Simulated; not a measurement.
# Ge8Ru2Au2, r2SCAN: a self-consistent calculation at fixed positions

Program: an electronic-structure code (development build), plane waves with its own PAW datasets. The cell is a known structure type with other elements put in, then strained and with its atoms displaced. It was generated, and needn't be a real material.

## Input

Lengths are in Å, energies in eV and positions fractional. Keys for the starting density, mixing and convergence are left out.

```yaml
crystal:
  lattice:
    - [-0.003537, 6.029412, -0.007891]
    - [6.067012, -0.003537, 0.008968]
    - [3.024179, 3.019589, -5.10204]
  atoms:
    - { symbol: Ge, position: [0.696802, 0.524688, 0.266723] }
    - { symbol: Ge, position: [0.516735, 0.026222, 0.281837] }
    - { symbol: Ge, position: [0.019384, 0.205724, 0.26483] }
    - { symbol: Ge, position: [0.191488, 0.700805, 0.274215] }
    - { symbol: Ge, position: [0.797723, 0.299767, 0.707954] }
    - { symbol: Ge, position: [0.983409, 0.814939, 0.723558] }
    - { symbol: Ge, position: [0.472016, 0.979669, 0.712665] }
    - { symbol: Ge, position: [0.293081, 0.47491, 0.723156] }
    - { symbol: Ru, position: [0.247514, 0.249781, 0.494965] }
    - { symbol: Ru, position: [0.746933, 0.746578, 0.510384] }
    - { symbol: Au, position: [0.995144, 0.000411, 0.002514] }
    - { symbol: Au, position: [0.498402, 0.493629, 0.011166] }
kpoints:
  mp_grid: { grid: [4, 4, 4], shift: [0.0, 0.5, 0.0] }
magnetization:
  spin_polarized: false
scf:
  occupations: { method: cold, width: 0.1297 }
  lower_state_search: "off"
hamiltonian:
  pseudopotentials: { kind: paw }
  xc: r2scan
basis:
  ecutwfc: 500
```

## Result

- Free energy: -72528.7112 eV per cell, -6044.0593 eV per atom (its zero depends on the PAW datasets)
- Energy extrapolated to zero smearing: -72528.7098 eV per cell
- Valence electrons: 182
- k-points at the start of the run: 32
- Spin: not polarised

Electrons near each atom are the smooth valence density's integral over a sphere (radii in Å: Ge 1.40, Ru 1.40, Au 1.40). The spheres may overlap, only waves up to 11 Å⁻¹ are summed, and the values aren't ionic charges.

| Atom | Electrons |
|---|---|
| Ge 1 | 13.16 |
| Ge 2 | 13.18 |
| Ge 3 | 13.16 |
| Ge 4 | 13.15 |
| Ge 5 | 13.14 |
| Ge 6 | 13.17 |
| Ge 7 | 13.19 |
| Ge 8 | 13.11 |
| Ru 9 | 15.89 |
| Ru 10 | 15.76 |
| Au 11 | 18.34 |
| Au 12 | 18.35 |

Long-wave Fourier components of the smooth valence density, as its integral over the cell times exp(-iG·r), in electrons:

| h k l | d, Å | Re | Im |
|---|---|---|---|
| 0 1 0 | 5.222 | 0.48 | -1.66 |
| 0 1 1 | 5.208 | -2.26 | 2.39 |
| 1 0 1 | 5.197 | 1.30 | 0.84 |
| 1 0 0 | 5.185 | 0.74 | -0.69 |
| 0 0 1 | 5.103 | -11.5 | -1.49 |
| 1 -1 0 | 4.279 | 28.8 | -0.98 |
| 1 1 1 | 4.274 | 29.4 | 0.76 |
| 1 -1 1 | 3.285 | 9.74 | 0.20 |
| 1 1 0 | 3.277 | 8.47 | 0.32 |
| 1 1 2 | 3.276 | 3.04 | -2.89 |
| 1 -1 -1 | 3.272 | 10.8 | 0.33 |
| 0 2 1 | 3.034 | 7.52 | 0.45 |
| 2 0 1 | 3.015 | 10.0 | -2.54 |
| 0 1 -1 | 2.971 | -0.19 | -1.79 |

This state isn't known to be the ground state.
